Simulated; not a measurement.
# IrC6Ba2Sr, PBE: a self-consistent calculation at fixed positions

Program: an electronic-structure code (development build), plane waves with its own PAW datasets. The cell is a known structure type with other elements put in, then strained and with its atoms displaced. It was generated, and needn't be a real material.

## Input

Lengths are in Å, energies in eV and positions fractional. Keys for the starting density, mixing and convergence are left out.

```yaml
crystal:
  lattice:
    - [6.091466, 0.135612, -0.056046]
    - [3.119437, 5.201929, -0.011144]
    - [2.994345, 1.777391, 4.845897]
  atoms:
    - { symbol: Ir, position: [0.497982, 0.507352, 0.48973] }
    - { symbol: C, position: [0.718332, 0.722394, 0.279493] }
    - { symbol: C, position: [0.277054, 0.719734, 0.723113] }
    - { symbol: C, position: [0.72253, 0.274785, 0.721205] }
    - { symbol: C, position: [0.273147, 0.287305, 0.721817] }
    - { symbol: C, position: [0.280256, 0.725164, 0.270819] }
    - { symbol: C, position: [0.732337, 0.280188, 0.270943] }
    - { symbol: Ba, position: [0.249538, 0.25558, 0.247178] }
    - { symbol: Ba, position: [0.750261, 0.758252, 0.744833] }
    - { symbol: Sr, position: [0.005022, 0.996084, 0.998779] }
kpoints:
  mp_grid: { grid: [4, 4, 4], shift: [0.5, 0.5, 0.5] }
magnetization:
  spin_polarized: false
scf:
  occupations: { method: fermi_dirac }
  lower_state_search: "off"
hamiltonian:
  pseudopotentials: { kind: paw }
  xc: pbe
basis:
  ecutwfc: 420
```

## Result

- Free energy: -28865.0727 eV per cell, -2886.5073 eV per atom (its zero depends on the PAW datasets)
- Energy extrapolated to zero smearing: -28864.9501 eV per cell
- Valence electrons: 71
- k-points at the start of the run: 32
- Spin: not polarised

Electrons near each atom are the smooth valence density's integral over a sphere (radii in Å: Ir 1.40, C 1.06, Ba 1.40, Sr 1.40). The spheres may overlap, only waves up to 11 Å⁻¹ are summed, and the values aren't ionic charges.

| Atom | Electrons |
|---|---|
| Ir 1 | 17.72 |
| C 2 | 3.66 |
| C 3 | 3.69 |
| C 4 | 3.64 |
| C 5 | 3.61 |
| C 6 | 3.79 |
| C 7 | 3.69 |
| Ba 8 | 7.44 |
| Ba 9 | 7.44 |
| Sr 10 | 8.66 |

Long-wave Fourier components of the smooth valence density, as its integral over the cell times exp(-iG·r), in electrons:

| h k l | d, Å | Re | Im |
|---|---|---|---|
| 1 1 1 | 4.968 | -10.0 | -0.42 |
| 1 0 0 | 4.895 | -9.34 | -0.40 |
| 0 0 1 | 4.867 | -9.37 | -0.85 |
| 0 1 0 | 4.836 | -9.58 | 0.83 |
| 1 1 0 | 4.342 | 14.7 | -0.20 |
| 0 1 1 | 4.205 | 14.5 | 0.48 |
| 1 0 1 | 4.165 | 14.4 | 0.50 |
| 2 1 1 | 3.044 | 17.6 | -0.13 |
| 1 2 1 | 3.030 | 17.5 | -0.16 |
| 1 0 -1 | 3.012 | 17.2 | -0.95 |
| 1 1 2 | 2.983 | 17.0 | 0.76 |
| 0 1 -1 | 2.970 | 16.8 | -1.33 |
| 1 -1 0 | 2.937 | 16.6 | 1.05 |
| 2 2 1 | 2.627 | -4.15 | -0.01 |

This state isn't known to be the ground state.
